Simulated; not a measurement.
# Sb16Co16, a composed functional: a self-consistent calculation at fixed positions

Program: an electronic-structure code (development build), plane waves with its own PAW datasets. The cell is strained, with displaced atoms. It was generated, and needn't be a real material.

## Input

Lengths are in Å, energies in eV and positions fractional. Keys for the starting density, mixing and convergence are left out.

```yaml
crystal:
  lattice:
    - [5.941335, 3.414007, 0.013181]
    - [-3.754588, 6.490873, 5.100167]
    - [3.846566, -6.609815, 5.324871]
  atoms:
    - { symbol: Sb, position: [0.23038, 0.75089, 0.533199] }
    - { symbol: Sb, position: [0.151127, 0.233266, 0.994127] }
    - { symbol: Sb, position: [0.149219, 0.022968, 0.270988] }
    - { symbol: Sb, position: [0.201006, 0.501862, 0.748711] }
    - { symbol: Sb, position: [0.709414, 0.099134, 0.10204] }
    - { symbol: Sb, position: [0.667039, 0.619365, 0.650757] }
    - { symbol: Sb, position: [0.667797, 0.889995, 0.371109] }
    - { symbol: Sb, position: [0.670396, 0.405517, 0.851173] }
    - { symbol: Sb, position: [0.322103, 0.326858, 0.363428] }
    - { symbol: Sb, position: [0.356997, 0.867072, 0.895504] }
    - { symbol: Sb, position: [0.309381, 0.642627, 0.132641] }
    - { symbol: Sb, position: [0.349368, 0.142307, 0.617475] }
    - { symbol: Sb, position: [0.796416, 0.471853, 0.213671] }
    - { symbol: Sb, position: [0.798713, 0.036762, 0.759301] }
    - { symbol: Sb, position: [0.795899, 0.75111, 0.057962] }
    - { symbol: Sb, position: [0.86995, 0.211447, 0.500192] }
    - { symbol: Co, position: [0.976263, 0.985397, 0.002592] }
    - { symbol: Co, position: [0.021772, 0.471786, 0.504751] }
    - { symbol: Co, position: [0.067278, 0.746224, 0.241283] }
    - { symbol: Co, position: [0.982298, 0.264255, 0.754658] }
    - { symbol: Co, position: [0.520164, 0.613255, 0.359666] }
    - { symbol: Co, position: [0.52417, 0.13279, 0.868873] }
    - { symbol: Co, position: [0.539806, 0.907849, 0.13278] }
    - { symbol: Co, position: [0.48453, 0.397437, 0.668097] }
    - { symbol: Co, position: [0.028008, 0.243054, 0.250527] }
    - { symbol: Co, position: [0.965438, 0.717875, 0.708486] }
    - { symbol: Co, position: [0.996611, 0.486397, 0.003468] }
    - { symbol: Co, position: [0.002542, 0.964972, 0.462826] }
    - { symbol: Co, position: [0.487007, 0.380259, 0.144691] }
    - { symbol: Co, position: [0.448919, 0.892949, 0.649587] }
    - { symbol: Co, position: [0.464918, 0.120485, 0.375327] }
    - { symbol: Co, position: [0.492622, 0.622922, 0.874207] }
kpoints:
  mp_grid: { grid: [3, 2, 2], shift: [0.5, 0.5, 0.0] }
magnetization:
  spin_polarized: false
scf:
  occupations: { method: fermi_dirac }
  lower_state_search: "off"
hamiltonian:
  pseudopotentials: { kind: paw }
  xc: { exchange: r2scan, correlation: pbesol }
basis:
  ecutwfc: 500
```

## Result

- Free energy: -186288.5570 eV per cell, -5821.5174 eV per atom (its zero depends on the PAW datasets)
- Energy extrapolated to zero smearing: -186288.2181 eV per cell
- Valence electrons: 512
- k-points at the start of the run: 6
- Spin: not polarised

Electrons near each atom are the smooth valence density's integral over a sphere (radii in Å: Sb 1.40, Co 1.39). The spheres may overlap, only waves up to 11 Å⁻¹ are summed, and the values aren't ionic charges.

| Atom | Electrons |
|---|---|
| Sb 1 | 13.63 |
| Sb 2 | 13.28 |
| Sb 3 | 13.67 |
| Sb 4 | 13.55 |
| Sb 5 | 13.65 |
| Sb 6 | 13.43 |
| Sb 7 | 13.34 |
| Sb 8 | 13.68 |
| Sb 9 | 13.64 |
| Sb 10 | 13.32 |
| Sb 11 | 13.68 |
| Sb 12 | 13.38 |
| Sb 13 | 13.36 |
| Sb 14 | 13.42 |
| Sb 15 | 13.45 |
| Sb 16 | 13.40 |
| Co 17 | 17.14 |
| Co 18 | 16.81 |
| Co 19 | 17.51 |
| Co 20 | 17.14 |
| Co 21 | 16.83 |
| Co 22 | 17.15 |
| Co 23 | 17.61 |
| Co 24 | 17.89 |
| Co 25 | 17.45 |
| Co 26 | 16.89 |
| Co 27 | 17.03 |
| Co 28 | 17.26 |
| Co 29 | 16.96 |
| Co 30 | 17.48 |
| Co 31 | 17.50 |
| Co 32 | 17.68 |

Long-wave Fourier components of the smooth valence density, as the integral over the cell of the density times exp(-iG·r), in electrons:

| h k l | d, Å | Re | Im |
|---|---|---|---|
| 0 0 1 | 8.704 | 5.59 | -2.54 |
| 0 1 0 | 8.470 | 3.52 | -9.05 |
| 0 1 -1 | 7.571 | -6.82 | 21.4 |
| 1 0 0 | 6.852 | -7.94 | -5.09 |
| 1 0 1 | 5.399 | -11.2 | 7.56 |
| 1 0 -1 | 5.370 | 2.61 | 36.1 |
| 1 1 0 | 5.329 | 0.44 | -5.85 |
| 1 -1 0 | 5.325 | 1.55 | 18.3 |
| 0 1 1 | 5.211 | -2.51 | -16.4 |
| 1 -1 1 | 5.091 | -4.85 | -7.06 |
| 1 1 -1 | 5.070 | 1.44 | -0.78 |
| 0 1 -2 | 4.595 | -0.57 | -9.32 |
| 0 2 -1 | 4.491 | 2.91 | -1.37 |
| 0 0 2 | 4.352 | -26.0 | -12.3 |

This state isn't known to be the ground state. Spin polarisation was switched off, and a magnetic state may lie much lower.
